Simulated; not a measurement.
# VCl2, r2SCAN: a self-consistent calculation at fixed positions

Program: an electronic-structure code (development build), plane waves with its own PAW datasets. The system is an isolated atom, molecule or cluster in a periodic box.

## Input

Lengths are in Å, energies in eV and positions fractional. Keys for the starting density, mixing and convergence are left out.

```yaml
crystal:
  lattice:
    - [16.277484, 0.0, 0.0]
    - [0.0, 16.277484, 0.0]
    - [0.0, 0.0, 16.277484]
  atoms:
    - { symbol: V, position: [0.5, 0.5, 0.5], spin: 2 }
    - { symbol: Cl, position: [0.5, 0.5, 0.644607039] }
    - { symbol: Cl, position: [0.5, 0.5, 0.355392961] }
kpoints:
  mp_grid: { grid: [1, 1, 1], shift: [0.0, 0.0, 0.0] }
magnetization:
  spin_polarized: true
scf:
  occupations: { method: fermi_dirac }
hamiltonian:
  pseudopotentials: { kind: paw }
  xc: r2scan
basis:
  ecutwfc: 500
```

## Result

- Free energy: -5085.8296 eV per cell, -1695.2765 eV per atom (its zero depends on the PAW datasets)
- Energy extrapolated to zero smearing: -5085.8294 eV per cell
- Valence electrons: 27
- k-points at the start of the run: 1 (the crystal's symmetry wasn't imposed)
- Spin: collinear
- Total spin moment of the cell: about 3.0 μB

Electrons near each atom are the smooth valence density's integral over a sphere (radii in Å: V 1.40, Cl 1.28). The spheres may overlap, only waves up to 11 Å⁻¹ are summed, and the values aren't ionic charges. The spin moments are the program's own, from other spheres that don't overlap.

| Atom | Electrons | Spin moment, μB |
|---|---|---|
| V 1 | 11.62 | 2.37 |
| Cl 2 | 6.18 | -0.07 |
| Cl 3 | 6.18 | -0.07 |

Long-wave Fourier components of the smooth valence density, as its integral over the cell times exp(-iG·r), in electrons:

| h k l | d, Å | Re | Im |
|---|---|---|---|
| 0 0 1 | 16.277 | -21.0 | 0.00 |
| 0 1 0 | 16.277 | -26.4 | 0.00 |
| 1 0 0 | 16.277 | -26.4 | 0.00 |
| 0 1 1 | 11.510 | 20.5 | 0.00 |
| 0 1 -1 | 11.510 | 20.5 | 0.00 |
| 1 0 1 | 11.510 | 20.5 | 0.00 |
| 1 0 -1 | 11.510 | 20.5 | 0.00 |
| 1 1 0 | 11.510 | 25.8 | 0.00 |
| 1 -1 0 | 11.510 | 25.8 | 0.00 |
| 1 1 1 | 9.398 | -20.1 | 0.00 |
| 1 1 -1 | 9.398 | -20.1 | 0.00 |
| 1 -1 1 | 9.398 | -20.1 | 0.00 |
| 1 -1 -1 | 9.398 | -20.1 | 0.00 |
| 0 0 2 | 8.139 | 8.38 | 0.00 |

This state isn't known to be the ground state.
